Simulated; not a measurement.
# Zr2, r2SCAN: a self-consistent calculation at fixed positions

Program: an electronic-structure code (development build), plane waves with its own PAW datasets. The cell is a known structure type with other elements put in, then strained and with its atoms displaced. It was generated, and needn't be a real material.

## Input

Lengths are in Å, energies in eV and positions fractional. Keys for the starting density, mixing and convergence are left out.

```yaml
crystal:
  lattice:
    - [3.282336, -0.047931, 0.052048]
    - [-1.682677, 2.837274, -0.000723]
    - [0.08262, 0.046376, 5.068831]
  atoms:
    - { symbol: Zr, position: [0.29858, 0.672296, 0.234896] }
    - { symbol: Zr, position: [0.611814, 0.38888, 0.696031] }
kpoints:
  mp_grid: { grid: [6, 6, 4], shift: [0.5, 0.5, 0.0] }
magnetization:
  spin_polarized: false
scf:
  occupations: { method: gaussian, width: 0.0101 }
  lower_state_search: "off"
hamiltonian:
  pseudopotentials: { kind: paw }
  xc: r2scan
basis:
  ecutwfc: 500
```

## Result

- Free energy: -8389.9291 eV per cell, -4194.9645 eV per atom (its zero depends on the PAW datasets)
- Energy extrapolated to zero smearing: -8389.9290 eV per cell
- Valence electrons: 24
- k-points at the start of the run: 72
- Spin: not polarised

Electrons near each atom are the smooth valence density's integral over a sphere (radii in Å: Zr 1.40). The spheres may overlap, only waves up to 11 Å⁻¹ are summed, and the values aren't ionic charges.

| Atom | Electrons |
|---|---|
| Zr 1 | 10.04 |
| Zr 2 | 10.04 |

Long-wave Fourier components of the smooth valence density, as its integral over the cell times exp(-iG·r), in electrons:

| h k l | d, Å | Re | Im |
|---|---|---|---|
| 0 0 1 | 5.066 | -2.20 | -0.48 |
| 1 -1 0 | 2.871 | -3.01 | -1.54 |
| 0 1 0 | 2.812 | -6.70 | 1.30 |
| 1 0 0 | 2.797 | -5.73 | -1.66 |
| 0 0 2 | 2.533 | -8.24 | -3.82 |
| 1 -1 1 | 2.518 | 7.02 | 5.81 |
| 1 0 1 | 2.488 | -6.02 | -3.28 |
| 0 1 1 | 2.479 | 7.67 | 0.19 |
| 1 -1 -1 | 2.478 | -7.94 | -2.08 |
| 0 1 -1 | 2.439 | -5.59 | 2.42 |
| 1 0 -1 | 2.411 | 7.75 | 0.50 |
| 1 -1 2 | 1.917 | 0.30 | 0.38 |
| 1 0 2 | 1.913 | 3.27 | 2.84 |
| 0 1 2 | 1.900 | 2.52 | 0.62 |

This state isn't known to be the ground state.
